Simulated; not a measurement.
# Mn2Ru2Ce, a composed functional: a self-consistent calculation at fixed positions

Program: an electronic-structure code (development build), plane waves with its own PAW datasets. The cell is a known structure type with other elements put in, then strained and with its atoms displaced. It was generated, and needn't be a real material.

## Input

Lengths are in Å, energies in eV and positions fractional. Keys for the starting density, mixing and convergence are left out.

```yaml
crystal:
  lattice:
    - [-0.017252, 4.06514, 0.106027]
    - [4.058958, -0.017252, 0.00796]
    - [2.010588, 1.887209, -4.988601]
  atoms:
    - { symbol: Mn, position: [0.776111, 0.235949, 0.476643] }
    - { symbol: Mn, position: [0.257211, 0.743572, 0.515346] }
    - { symbol: Ru, position: [0.366404, 0.379187, 0.277345] }
    - { symbol: Ru, position: [0.623383, 0.57399, 0.770316] }
    - { symbol: Ce, position: [0.016454, 0.987493, 0.001979] }
kpoints:
  mp_grid: { grid: [5, 5, 4], shift: [0.0, 0.0, 0.0] }
magnetization:
  spin_polarized: false
scf:
  occupations: { method: fermi_dirac }
  lower_state_search: "off"
hamiltonian:
  pseudopotentials: { kind: paw }
  xc: { exchange: { rpw86: 0.86, slater: 0.14 }, correlation: pbesol }
basis:
  ecutwfc: 420
```

## Result

- Free energy: -26226.1274 eV per cell, -5245.2255 eV per atom (its zero depends on the PAW datasets)
- Energy extrapolated to zero smearing: -26225.9733 eV per cell
- Valence electrons: 74
- k-points at the start of the run: 51
- Spin: not polarised

Electrons near each atom are the smooth valence density's integral over a sphere (radii in Å: Mn 1.40, Ru 1.40, Ce 1.40). The spheres may overlap, only waves up to 11 Å⁻¹ are summed, and the values aren't ionic charges.

| Atom | Electrons |
|---|---|
| Mn 1 | 15.08 |
| Mn 2 | 15.05 |
| Ru 3 | 15.60 |
| Ru 4 | 15.37 |
| Ce 5 | 9.39 |

Long-wave Fourier components of the smooth valence density, as its integral over the cell times exp(-iG·r), in electrons:

| h k l | d, Å | Re | Im |
|---|---|---|---|
| 0 0 1 | 5.040 | -18.1 | -0.65 |
| 1 0 0 | 3.838 | -8.22 | -1.33 |
| 0 1 0 | 3.771 | -11.8 | -2.23 |
| 0 1 1 | 3.759 | -9.87 | 0.13 |
| 1 0 1 | 3.699 | -8.35 | 1.03 |
| 1 -1 0 | 2.883 | 2.29 | 0.57 |
| 1 1 1 | 2.858 | 2.14 | 0.69 |
| 1 0 -1 | 2.659 | 12.6 | 2.42 |
| 0 1 -1 | 2.594 | 14.6 | 3.28 |
| 0 1 2 | 2.583 | 22.1 | -1.37 |
| 1 -1 -1 | 2.541 | 17.5 | -4.20 |
| 1 1 0 | 2.531 | 24.0 | -0.40 |
| 1 0 2 | 2.524 | 11.0 | -3.32 |
| 0 0 2 | 2.520 | 5.70 | 5.57 |

This state isn't known to be the ground state.
